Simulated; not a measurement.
# Co2Li2P2, PBE: a self-consistent calculation at fixed positions

Program: an electronic-structure code (development build), plane waves with its own PAW datasets. The cell is a known structure type with other elements put in, then strained and with its atoms displaced. It was generated, and needn't be a real material.

## Input

Lengths are in Å, energies in eV and positions fractional. Keys for the starting density, mixing and convergence are left out.

```yaml
crystal:
  lattice:
    - [3.669502, -0.066203, 6.9e-05]
    - [-0.066203, 3.566279, -0.035507]
    - [0.000113, -0.05794, 6.149573]
  atoms:
    - { symbol: Co, position: [0.00424, 0.999808, 0.018644] }
    - { symbol: Co, position: [0.51605, 0.503451, 0.02341] }
    - { symbol: Li, position: [0.499644, 0.97849, 0.733181] }
    - { symbol: Li, position: [0.029696, 0.485938, 0.221438] }
    - { symbol: P, position: [0.452469, 0.997649, 0.236633] }
    - { symbol: P, position: [0.974052, 0.517357, 0.753031] }
kpoints:
  mp_grid: { grid: [5, 5, 3], shift: [0.5, 0.0, 0.0] }
magnetization:
  spin_polarized: true
  magnetic_field: -218.7
scf:
  occupations: { method: fermi_dirac }
hamiltonian:
  pseudopotentials: { kind: paw }
  xc: pbe
basis:
  ecutwfc: 420
```

## Result

- Free energy: -12174.9550 eV per cell, -2029.1592 eV per atom (its zero depends on the PAW datasets)
- Energy extrapolated to zero smearing: -12174.8967 eV per cell
- Valence electrons: 50
- k-points at the start of the run: 38
- Spin: collinear
- Total spin moment of the cell: about -0.1 μB

Electrons near each atom are the smooth valence density's integral over a sphere (radii in Å: Co 1.39, Li 1.40, P 1.39). The spheres may overlap, only waves up to 11 Å⁻¹ are summed, and the values aren't ionic charges. The spin moments are the program's own, from other spheres that don't overlap.

| Atom | Electrons | Spin moment, μB |
|---|---|---|
| Co 1 | 17.31 | -0.03 |
| Co 2 | 17.29 | -0.03 |
| Li 3 | 3.14 | 0.00 |
| Li 4 | 3.91 | 0.00 |
| P 5 | 4.99 | 0.00 |
| P 6 | 4.55 | -0.01 |

Long-wave Fourier components of the smooth valence density, as its integral over the cell times exp(-iG·r), in electrons:

| h k l | d, Å | Re | Im |
|---|---|---|---|
| 0 0 1 | 6.149 | 31.7 | -4.12 |
| 1 0 0 | 3.668 | 0.12 | 0.26 |
| 0 1 0 | 3.564 | 0.00 | 0.72 |
| 1 0 -1 | 3.151 | 1.66 | 0.45 |
| 1 0 1 | 3.149 | -0.57 | 1.20 |
| 0 1 -1 | 3.110 | 0.20 | -0.12 |
| 0 0 2 | 3.074 | 17.3 | -8.06 |
| 0 1 1 | 3.058 | -0.93 | 0.71 |
| 1 -1 0 | 2.604 | 17.6 | -1.25 |
| 1 1 0 | 2.510 | 17.2 | -2.17 |
| 1 -1 1 | 2.410 | 21.7 | -4.15 |
| 1 -1 -1 | 2.386 | 21.4 | 1.82 |
| 1 0 -2 | 2.357 | 0.28 | 0.67 |
| 1 0 2 | 2.356 | 0.34 | 1.66 |

This state isn't known to be the ground state.
